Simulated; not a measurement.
# YS2Cs, RPBE: a self-consistent calculation at fixed positions

Program: an electronic-structure code (development build), plane waves with its own PAW datasets. The cell is a known structure type with other elements put in, at an estimated volume. It was generated, and needn't be a real material.

## Input

Lengths are in Å, energies in eV and positions fractional. Keys for the starting density, mixing and convergence are left out.

```yaml
crystal:
  lattice:
    - [4.338231, 0.0, 0.0]
    - [-2.169116, 3.757023, 0.0]
    - [-2.169116, 1.252341, 7.718466]
  atoms:
    - { symbol: "Y", position: [0.5, 0.5, 0.5] }
    - { symbol: S, position: [0.2337, 0.7663, 0.7011] }
    - { symbol: S, position: [0.7663, 0.2337, 0.2989] }
    - { symbol: Cs, position: [0.0, 0.0, 0.0] }
kpoints:
  mp_grid: { grid: [5, 5, 3], shift: [0.0, 0.0, 0.0] }
magnetization:
  spin_polarized: false
scf:
  occupations: { method: fermi_dirac }
  lower_state_search: "off"
hamiltonian:
  pseudopotentials: { kind: paw }
  xc: rpbe
basis:
  ecutwfc: 420
```

## Result

- Free energy: -11353.8845 eV per cell, -2838.4711 eV per atom (its zero depends on the PAW datasets)
- Energy extrapolated to zero smearing: -11353.8845 eV per cell
- Valence electrons: 32
- k-points at the start of the run: 24
- Spin: not polarised

Electrons near each atom are the smooth valence density's integral over a sphere (radii in Å: Y 1.40, S 1.32, Cs 1.40). The spheres may overlap, only waves up to 11 Å⁻¹ are summed, and the values aren't ionic charges.

| Atom | Electrons |
|---|---|
| Y 1 | 8.61 |
| S 2 | 5.31 |
| S 3 | 5.31 |
| Cs 4 | 6.73 |

Long-wave Fourier components of the smooth valence density, as the integral over the cell of the density times exp(-iG·r), in electrons:

| h k l | d, Å | Re | Im |
|---|---|---|---|
| 0 0 1 | 7.718 | -5.34 | 0.00 |
| 0 0 2 | 3.859 | 4.84 | 0.00 |
| 1 0 0 | 3.708 | -1.26 | 0.00 |
| 0 1 0 | 3.708 | -1.26 | 0.00 |
| 1 -1 -1 | 3.708 | -1.26 | 0.00 |
| 1 -1 0 | 3.574 | 3.35 | 0.00 |
| 0 1 1 | 3.574 | 3.35 | 0.00 |
| 1 0 -1 | 3.574 | 3.35 | 0.00 |
| 1 -1 -2 | 3.151 | 14.2 | 0.00 |
| 0 1 -1 | 3.151 | 14.2 | 0.00 |
| 1 0 1 | 3.151 | 14.2 | 0.00 |
| 1 0 -2 | 2.918 | 0.29 | 0.00 |
| 1 -1 1 | 2.918 | 0.29 | 0.00 |
| 0 1 2 | 2.918 | 0.29 | 0.00 |

This state isn't known to be the ground state.
